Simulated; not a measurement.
# Rh2OGaTe4Sc4, a composed functional: a self-consistent calculation at fixed positions

Program: an electronic-structure code (development build), plane waves with its own PAW datasets. The cell is a stack of two films. It was generated, and needn't be a real material.

## Input

Lengths are in Å, energies in eV and positions fractional. Keys for the starting density, mixing and convergence are left out.

```yaml
crystal:
  lattice:
    - [4.094176, 0.028155, -0.025628]
    - [-2.071471, -3.630086, 0.062299]
    - [-0.108448, -0.2418, 17.179453]
  atoms:
    - { symbol: Rh, position: [0.901194, 0.67407, 0.171752] }
    - { symbol: Rh, position: [0.270489, 0.371631, 0.072458] }
    - { symbol: O, position: [0.916576, 0.713379, 0.020222] }
    - { symbol: Ga, position: [0.597196, 0.05413, 0.119559] }
    - { symbol: Te, position: [0.358294, 0.930567, 0.636936] }
    - { symbol: Te, position: [0.001017, 0.222652, 0.244109] }
    - { symbol: Te, position: [0.661537, 0.568361, 0.441929] }
    - { symbol: Te, position: [0.668634, 0.542268, 0.83137] }
    - { symbol: Sc, position: [0.351564, 0.884663, 0.926703] }
    - { symbol: Sc, position: [0.997862, 0.209332, 0.531536] }
    - { symbol: Sc, position: [0.360109, 0.89179, 0.352101] }
    - { symbol: Sc, position: [0.046876, 0.269021, 0.745607] }
kpoints:
  mp_grid: { grid: [5, 5, 1], shift: [0.0, 0.5, 0.5] }
magnetization:
  spin_polarized: false
scf:
  occupations: { method: fermi_dirac, width: 0.0742 }
  lower_state_search: "off"
hamiltonian:
  pseudopotentials: { kind: paw }
  xc: { exchange: { pbe: 0.58, b88: 0.42 }, correlation: pbesol }
basis:
  ecutwfc: 420
```

## Result

- Free energy: -53766.2819 eV per cell, -4480.5235 eV per atom (its zero depends on the PAW datasets)
- Energy extrapolated to zero smearing: -53766.2013 eV per cell
- Valence electrons: 161
- k-points at the start of the run: 13
- Spin: not polarised

Electrons near each atom are the smooth valence density's integral over a sphere (radii in Å: Rh 1.40, O 0.95, Ga 1.40, Te 1.40, Sc 1.40). The spheres may overlap, only waves up to 11 Å⁻¹ are summed, and the values aren't ionic charges.

| Atom | Electrons |
|---|---|
| Rh 1 | 16.57 |
| Rh 2 | 16.17 |
| O 3 | 5.43 |
| Ga 4 | 12.48 |
| Te 5 | 14.27 |
| Te 6 | 14.45 |
| Te 7 | 14.41 |
| Te 8 | 14.41 |
| Sc 9 | 9.43 |
| Sc 10 | 9.60 |
| Sc 11 | 9.57 |
| Sc 12 | 9.61 |

Long-wave Fourier components of the smooth valence density, as its integral over the cell times exp(-iG·r), in electrons:

| h k l | d, Å | Re | Im |
|---|---|---|---|
| 0 0 1 | 17.174 | 14.0 | -18.3 |
| 0 0 2 | 8.587 | -3.78 | -19.7 |
| 0 0 3 | 5.724 | -20.1 | -14.3 |
| 0 0 4 | 4.293 | -13.5 | 0.43 |
| 0 1 0 | 3.615 | -2.57 | -0.05 |
| 1 -1 0 | 3.583 | 1.15 | -3.54 |
| 0 1 1 | 3.557 | -7.91 | 1.75 |
| 1 0 0 | 3.542 | 2.68 | -0.09 |
| 1 -1 -1 | 3.525 | -1.57 | -3.00 |
| 0 1 -1 | 3.518 | -6.23 | 2.17 |
| 1 -1 1 | 3.490 | 5.44 | -5.38 |
| 1 0 1 | 3.471 | 7.38 | -12.4 |
| 1 0 -1 | 3.467 | -5.79 | 9.82 |
| 0 0 5 | 3.435 | 1.30 | -11.0 |

This state isn't known to be the ground state.
